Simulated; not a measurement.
# Sn2Lu2Ag2, a composed functional: a self-consistent calculation at fixed positions

Program: an electronic-structure code (development build), plane waves with its own PAW datasets. The cell is strained, with displaced atoms. It was generated, and needn't be a real material.

## Input

Lengths are in Å, energies in eV and positions fractional. Keys for the starting density, mixing and convergence are left out.

```yaml
crystal:
  lattice:
    - [4.61652, 0.009334, -0.013139]
    - [-2.300177, 3.992321, 0.029103]
    - [-0.020501, 0.040598, 7.258261]
  atoms:
    - { symbol: Sn, position: [0.355071, 0.673487, 0.288811] }
    - { symbol: Sn, position: [0.671381, 0.32353, 0.777663] }
    - { symbol: Lu, position: [0.997105, 0.982291, 0.995727] }
    - { symbol: Lu, position: [0.993716, 0.009466, 0.495111] }
    - { symbol: Ag, position: [0.333242, 0.663227, 0.684837] }
    - { symbol: Ag, position: [0.662139, 0.314376, 0.180271] }
kpoints:
  mp_grid: { grid: [5, 5, 3], shift: [0.0, 0.0, 0.0] }
magnetization:
  spin_polarized: false
scf:
  occupations: { method: fermi_dirac }
  lower_state_search: "off"
hamiltonian:
  pseudopotentials: { kind: paw }
  xc: { exchange: r2scan, correlation: pbesol }
basis:
  ecutwfc: 500
```

## Result

- Free energy: -56834.4007 eV per cell, -9472.4001 eV per atom (its zero depends on the PAW datasets)
- Energy extrapolated to zero smearing: -56834.3870 eV per cell
- Valence electrons: 116
- k-points at the start of the run: 38
- Spin: not polarised

Electrons near each atom are the smooth valence density's integral over a sphere (radii in Å: Sn 1.40, Lu 1.40, Ag 1.40). The spheres may overlap, only waves up to 11 Å⁻¹ are summed, and the values aren't ionic charges.

| Atom | Electrons |
|---|---|
| Sn 1 | 12.48 |
| Sn 2 | 12.47 |
| Lu 3 | 22.79 |
| Lu 4 | 22.82 |
| Ag 5 | 18.28 |
| Ag 6 | 18.26 |

Long-wave Fourier components of the smooth valence density, as the integral over the cell of the density times exp(-iG·r), in electrons:

| h k l | d, Å | Re | Im |
|---|---|---|---|
| 0 0 1 | 7.258 | -0.40 | 0.29 |
| 1 0 0 | 4.005 | 13.1 | 1.84 |
| 0 1 0 | 3.997 | 16.4 | -0.03 |
| 1 -1 0 | 3.991 | 13.4 | 1.94 |
| 0 0 2 | 3.629 | 1.52 | -11.5 |
| 0 1 1 | 3.518 | -5.74 | -12.2 |
| 1 -1 -1 | 3.513 | 5.08 | -16.3 |
| 1 0 1 | 3.507 | 7.04 | 14.1 |
| 1 0 -1 | 3.505 | -6.45 | 11.4 |
| 0 1 -1 | 3.485 | 7.31 | -8.83 |
| 1 -1 1 | 3.481 | -6.56 | -17.1 |
| 0 1 2 | 2.702 | 43.3 | 8.30 |
| 1 -1 -2 | 2.699 | 47.7 | -9.20 |
| 1 0 2 | 2.690 | 47.8 | 7.90 |

This state isn't known to be the ground state.
